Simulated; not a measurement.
# Ni2Y2In4, a composed functional: a self-consistent calculation at fixed positions

Program: an electronic-structure code (development build), plane waves with its own PAW datasets. The cell is strained, with displaced atoms. It was generated, and needn't be a real material.

## Input

Lengths are in Å, energies in eV and positions fractional. Keys for the starting density, mixing and convergence are left out.

```yaml
crystal:
  lattice:
    - [4.335186, 0.02295, -0.025462]
    - [2.139884, -4.972655, -0.105436]
    - [0.043075, -0.129893, -7.157329]
  atoms:
    - { symbol: Ni, position: [0.786288, 0.438258, 0.747892] }
    - { symbol: Ni, position: [0.219675, 0.587642, 0.26334] }
    - { symbol: "Y", position: [0.055233, 0.854373, 0.76947] }
    - { symbol: "Y", position: [0.922596, 0.14957, 0.233905] }
    - { symbol: In, position: [0.407826, 0.252887, 0.961763] }
    - { symbol: In, position: [0.609485, 0.737583, 0.449956] }
    - { symbol: In, position: [0.661431, 0.707503, 0.015727] }
    - { symbol: In, position: [0.428198, 0.298745, 0.51564] }
kpoints:
  mp_grid: { grid: [5, 4, 3], shift: [0.0, 0.0, 0.0] }
magnetization:
  spin_polarized: false
scf:
  occupations: { method: fermi_dirac }
  lower_state_search: "off"
hamiltonian:
  pseudopotentials: { kind: paw }
  xc: { exchange: rpw86, correlation: pbe }
basis:
  ecutwfc: 420
```

## Result

- Free energy: -42093.0244 eV per cell, -5261.6280 eV per atom (its zero depends on the PAW datasets)
- Energy extrapolated to zero smearing: -42092.9601 eV per cell
- Valence electrons: 110
- k-points at the start of the run: 31
- Spin: not polarised

Electrons near each atom are the smooth valence density's integral over a sphere (radii in Å: Ni 1.38, Y 1.40, In 1.40). The spheres may overlap, only waves up to 11 Å⁻¹ are summed, and the values aren't ionic charges.

| Atom | Electrons |
|---|---|
| Ni 1 | 17.82 |
| Ni 2 | 17.86 |
| Y 3 | 8.99 |
| Y 4 | 9.02 |
| In 5 | 11.73 |
| In 6 | 11.73 |
| In 7 | 11.81 |
| In 8 | 11.82 |

Long-wave Fourier components of the smooth valence density, as its integral over the cell times exp(-iG·r), in electrons:

| h k l | d, Å | Re | Im |
|---|---|---|---|
| 0 0 1 | 7.153 | 0.68 | -0.80 |
| 0 1 0 | 4.981 | -26.0 | 2.31 |
| 0 1 1 | 4.160 | 12.7 | -1.50 |
| 0 1 -1 | 4.019 | -6.44 | 0.31 |
| 1 0 0 | 3.991 | -9.35 | 5.47 |
| 1 1 0 | 3.959 | 1.87 | 2.56 |
| 0 0 2 | 3.577 | -9.78 | 8.10 |
| 1 1 1 | 3.502 | 13.2 | -4.10 |
| 1 0 -1 | 3.491 | 23.3 | 1.37 |
| 1 0 1 | 3.480 | -16.3 | 3.20 |
| 1 1 -1 | 3.426 | -20.3 | 0.52 |
| 0 1 2 | 2.957 | 9.19 | -3.32 |
| 0 1 -2 | 2.856 | 17.2 | -1.21 |
| 1 1 2 | 2.689 | -28.6 | 0.68 |

This state isn't known to be the ground state.
